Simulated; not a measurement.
# Mo2Tl6, PBE: a self-consistent calculation at fixed positions

Program: an electronic-structure code (development build), plane waves with its own PAW datasets. The cell is a known structure type with other elements put in, at an estimated volume. It was generated, and needn't be a real material.

## Input

Lengths are in Å, energies in eV and positions fractional. Keys for the starting density, mixing and convergence are left out.

```yaml
crystal:
  lattice:
    - [3.381914, 5.857642, 0.0]
    - [-3.381914, 5.857642, 0.0]
    - [0.0, 0.0, 5.392715]
  atoms:
    - { symbol: Mo, position: [0.3333, 0.3334, 0.25] }
    - { symbol: Mo, position: [0.6666, 0.6667, 0.75] }
    - { symbol: Tl, position: [0.833, 0.833, 0.25] }
    - { symbol: Tl, position: [0.167, 0.666, 0.75] }
    - { symbol: Tl, position: [0.334, 0.833, 0.25] }
    - { symbol: Tl, position: [0.167, 0.167, 0.75] }
    - { symbol: Tl, position: [0.833, 0.334, 0.25] }
    - { symbol: Tl, position: [0.666, 0.167, 0.75] }
kpoints:
  mp_grid: { grid: [3, 3, 4], shift: [0.0, 0.0, 0.5] }
magnetization:
  spin_polarized: false
scf:
  occupations: { method: fermi_dirac }
  lower_state_search: "off"
hamiltonian:
  pseudopotentials: { kind: paw }
  xc: pbe
basis:
  ecutwfc: 420
```

## Result

- Free energy: -78569.2655 eV per cell, -9821.1582 eV per atom (its zero depends on the PAW datasets)
- Energy extrapolated to zero smearing: -78569.0606 eV per cell
- Valence electrons: 106
- k-points at the start of the run: 8
- Spin: not polarised

Electrons near each atom are the smooth valence density's integral over a sphere (radii in Å: Mo 1.40, Tl 1.40). The spheres may overlap, only waves up to 11 Å⁻¹ are summed, and the values aren't ionic charges.

| Atom | Electrons |
|---|---|
| Mo 1 | 12.16 |
| Mo 2 | 12.16 |
| Tl 3 | 11.25 |
| Tl 4 | 11.25 |
| Tl 5 | 11.25 |
| Tl 6 | 11.25 |
| Tl 7 | 11.25 |
| Tl 8 | 11.25 |

Long-wave Fourier components of the smooth valence density, as its integral over the cell times exp(-iG·r), in electrons:

| h k l | d, Å | Re | Im |
|---|---|---|---|
| 0 1 0 | 5.858 | -1.16 | 0.00 |
| 1 0 0 | 5.858 | -1.16 | 0.00 |
| 1 1 0 | 5.858 | -1.15 | 0.00 |
| 0 1 1 | 3.967 | -1.43 | 0.01 |
| 0 1 -1 | 3.967 | 1.43 | -0.01 |
| 1 0 1 | 3.967 | -1.43 | -0.01 |
| 1 0 -1 | 3.967 | 1.43 | 0.01 |
| 1 1 1 | 3.967 | 1.44 | 0.00 |
| 1 1 -1 | 3.967 | -1.44 | 0.00 |
| 1 -1 0 | 3.382 | 1.61 | 0.01 |
| 1 2 0 | 3.382 | 1.61 | -0.01 |
| 2 1 0 | 3.382 | 1.61 | 0.01 |
| 0 2 0 | 2.929 | -27.7 | 0.00 |
| 2 0 0 | 2.929 | -27.7 | 0.00 |

This state isn't known to be the ground state.
